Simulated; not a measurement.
# Rb2O6C2H2, PBE: a self-consistent calculation at fixed positions

Program: an electronic-structure code (development build), plane waves with its own PAW datasets. The cell is disordered. It was generated, and needn't be a real material.

## Input

Lengths are in Å, energies in eV and positions fractional. Keys for the starting density, mixing and convergence are left out.

```yaml
crystal:
  lattice:
    - [6.242444, -0.733065, 0.539587]
    - [0.603478, 4.912387, -0.258612]
    - [-0.002212, 1.761213, 5.894516]
  atoms:
    - { symbol: Rb, position: [0.575788, 0.508779, 0.883362] }
    - { symbol: Rb, position: [0.891388, 0.145902, 0.463653] }
    - { symbol: O, position: [0.093219, 0.567474, 0.946614] }
    - { symbol: O, position: [0.501968, 0.768124, 0.266597] }
    - { symbol: O, position: [0.195812, 0.190153, 0.081414] }
    - { symbol: O, position: [0.171363, 0.786461, 0.253396] }
    - { symbol: O, position: [0.026402, 0.94803, 0.926987] }
    - { symbol: O, position: [0.340515, 0.05116, 0.351729] }
    - { symbol: C, position: [0.74885, 0.945592, 0.078001] }
    - { symbol: C, position: [0.434615, 0.07837, 0.644615] }
    - { symbol: H, position: [0.195436, 0.164727, 0.75582] }
    - { symbol: H, position: [0.248163, 0.861845, 0.814177] }
kpoints:
  mp_grid: { grid: [3, 4, 3], shift: [0.0, 0.5, 0.5] }
magnetization:
  spin_polarized: false
scf:
  occupations: { method: fermi_dirac }
  lower_state_search: "off"
hamiltonian:
  pseudopotentials: { kind: paw }
  xc: pbe
basis:
  ecutwfc: 420
```

## Result

- Free energy: -10441.5966 eV per cell, -870.1331 eV per atom (its zero depends on the PAW datasets)
- Energy extrapolated to zero smearing: -10441.4411 eV per cell
- Valence electrons: 64
- k-points at the start of the run: 18
- Spin: not polarised

Electrons near each atom are the smooth valence density's integral over a sphere (radii in Å: Rb 1.40, O 0.95, C 1.06, H 0.66). The spheres may overlap, only waves up to 11 Å⁻¹ are summed, and the values aren't ionic charges.

| Atom | Electrons |
|---|---|
| Rb 1 | 7.48 |
| Rb 2 | 7.47 |
| O 3 | 5.25 |
| O 4 | 5.25 |
| O 5 | 5.22 |
| O 6 | 5.19 |
| O 7 | 5.32 |
| O 8 | 5.24 |
| C 9 | 3.02 |
| C 10 | 3.14 |
| H 11 | 0.49 |
| H 12 | 0.48 |

Long-wave Fourier components of the smooth valence density, as the integral over the cell of the density times exp(-iG·r), in electrons:

| h k l | d, Å | Re | Im |
|---|---|---|---|
| 1 0 0 | 6.301 | 2.29 | -10.6 |
| 0 0 1 | 5.974 | 10.7 | -8.05 |
| 0 1 0 | 4.819 | 13.0 | 2.47 |
| 1 0 1 | 4.447 | -0.75 | -2.47 |
| 0 1 1 | 4.271 | -2.83 | -2.67 |
| 1 0 -1 | 4.232 | 11.7 | -4.77 |
| 1 -1 0 | 3.848 | 3.02 | -1.59 |
| 1 1 0 | 3.808 | 5.15 | -6.88 |
| 1 1 1 | 3.578 | -5.52 | 7.10 |
| 1 -1 -1 | 3.493 | 4.77 | -6.74 |
| 0 1 -1 | 3.384 | -11.8 | 12.9 |
| 2 0 0 | 3.150 | 4.57 | -6.22 |
| 1 -1 1 | 3.026 | 11.6 | 2.05 |
| 0 0 2 | 2.987 | 2.36 | 10.1 |

This state isn't known to be the ground state.
